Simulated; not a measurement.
# SiAs, a composed functional: a self-consistent calculation at fixed positions

Program: an electronic-structure code (development build), plane waves with its own PAW datasets. The cell is a known structure type with other elements put in, at an estimated volume. It was generated, and needn't be a real material.

## Input

Lengths are in Å, energies in eV and positions fractional. Keys for the starting density, mixing and convergence are left out.

```yaml
crystal:
  lattice:
    - [0.0, 2.793761, 2.793761]
    - [2.793761, 0.0, 2.793761]
    - [2.793761, 2.793761, 0.0]
  atoms:
    - { symbol: Si, position: [0.0, 0.0, 0.0] }
    - { symbol: As, position: [0.25, 0.25, 0.25] }
kpoints:
  mp_grid: { grid: [6, 6, 6], shift: [0.0, 0.0, 0.0] }
magnetization:
  spin_polarized: false
scf:
  occupations: { method: fermi_dirac }
  lower_state_search: "off"
hamiltonian:
  pseudopotentials: { kind: paw }
  xc: { exchange: rpw86, correlation: lyp }
basis:
  ecutwfc: 420
```

## Result

- Free energy: -5536.3699 eV per cell, -2768.1849 eV per atom (its zero depends on the PAW datasets)
- Energy extrapolated to zero smearing: -5536.3391 eV per cell
- Valence electrons: 19
- k-points at the start of the run: 16
- Spin: not polarised

Electrons near each atom are the smooth valence density's integral over a sphere (radii in Å: Si 1.40, As 1.40). The spheres may overlap, only waves up to 11 Å⁻¹ are summed, and the values aren't ionic charges.

| Atom | Electrons |
|---|---|
| Si 1 | 3.43 |
| As 2 | 14.28 |

Long-wave Fourier components of the smooth valence density, as its integral over the cell times exp(-iG·r), in electrons:

| h k l | d, Å | Re | Im |
|---|---|---|---|
| 0 0 1 | 3.226 | 1.31 | -10.6 |
| 0 1 0 | 3.226 | 1.31 | -10.6 |
| 1 0 0 | 3.226 | 1.31 | -10.6 |
| 1 1 1 | 3.226 | 1.31 | 10.6 |
| 0 1 1 | 2.794 | -8.73 | 0.00 |
| 1 0 1 | 2.794 | -8.73 | 0.00 |
| 1 1 0 | 2.794 | -8.73 | 0.00 |
| 0 1 -1 | 1.976 | 7.13 | 0.00 |
| 1 0 -1 | 1.976 | 7.13 | 0.00 |
| 1 1 2 | 1.976 | 7.13 | 0.00 |
| 1 2 1 | 1.976 | 7.13 | 0.00 |
| 1 -1 0 | 1.976 | 7.13 | 0.00 |
| 2 1 1 | 1.976 | 7.13 | 0.00 |
| 0 1 2 | 1.685 | -0.18 | 5.84 |

This state isn't known to be the ground state.
